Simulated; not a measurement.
# K2Zn2AsSb, PBE: a self-consistent calculation at fixed positions

Program: an electronic-structure code (development build), plane waves with its own PAW datasets. The cell is a crystal's, with a point defect. It was generated, and needn't be a real material.

## Input

Lengths are in Å, energies in eV and positions fractional. Keys for the starting density, mixing and convergence are left out.

```yaml
crystal:
  lattice:
    - [4.354755, -0.027697, -0.137343]
    - [-2.201364, 3.704598, -0.038104]
    - [-0.332286, -0.298294, 11.077111]
  atoms:
    - { symbol: K, position: [0.927747, 0.024696, 0.973762] }
    - { symbol: K, position: [0.066815, 0.028052, 0.479043] }
    - { symbol: Zn, position: [0.340782, 0.685707, 0.728152] }
    - { symbol: Zn, position: [0.621355, 0.318352, 0.273604] }
    - { symbol: As, position: [0.220194, 0.617443, 0.225436] }
    - { symbol: Sb, position: [0.637857, 0.284891, 0.724935] }
kpoints:
  mp_grid: { grid: [5, 5, 2], shift: [0.5, 0.0, 0.5] }
magnetization:
  spin_polarized: false
scf:
  occupations: { method: fermi_dirac }
  lower_state_search: "off"
hamiltonian:
  pseudopotentials: { kind: paw }
  xc: pbe
basis:
  ecutwfc: 420
```

## Result

- Free energy: -21055.5840 eV per cell, -3509.2640 eV per atom (its zero depends on the PAW datasets)
- Energy extrapolated to zero smearing: -21055.5800 eV per cell
- Valence electrons: 72
- k-points at the start of the run: 25
- Spin: not polarised

Electrons near each atom are the smooth valence density's integral over a sphere (radii in Å: K 1.40, Zn 1.40, As 1.40, Sb 1.40). The spheres may overlap, only waves up to 11 Å⁻¹ are summed, and the values aren't ionic charges.

| Atom | Electrons |
|---|---|
| K 1 | 7.81 |
| K 2 | 7.85 |
| Zn 3 | 11.58 |
| Zn 4 | 11.22 |
| As 5 | 14.02 |
| Sb 6 | 13.42 |

Long-wave Fourier components of the smooth valence density, as its integral over the cell times exp(-iG·r), in electrons:

| h k l | d, Å | Re | Im |
|---|---|---|---|
| 0 0 1 | 11.048 | -3.38 | 0.09 |
| 0 0 2 | 5.524 | -31.3 | -3.50 |
| 1 -1 0 | 3.771 | -13.2 | -0.60 |
| 1 0 0 | 3.720 | -5.60 | -4.53 |
| 0 1 0 | 3.686 | -6.51 | -4.36 |
| 0 0 3 | 3.683 | 7.14 | 1.31 |
| 1 0 -1 | 3.616 | 8.43 | 8.96 |
| 1 -1 -1 | 3.596 | 1.92 | 6.58 |
| 0 1 -1 | 3.558 | -0.62 | -3.47 |
| 1 -1 1 | 3.542 | -2.27 | 7.83 |
| 1 0 1 | 3.442 | -2.33 | -4.61 |
| 0 1 1 | 3.439 | 0.69 | 9.12 |
| 1 0 -2 | 3.209 | 28.6 | 0.90 |
| 1 -1 -2 | 3.151 | 26.3 | -3.84 |

This state isn't known to be the ground state.
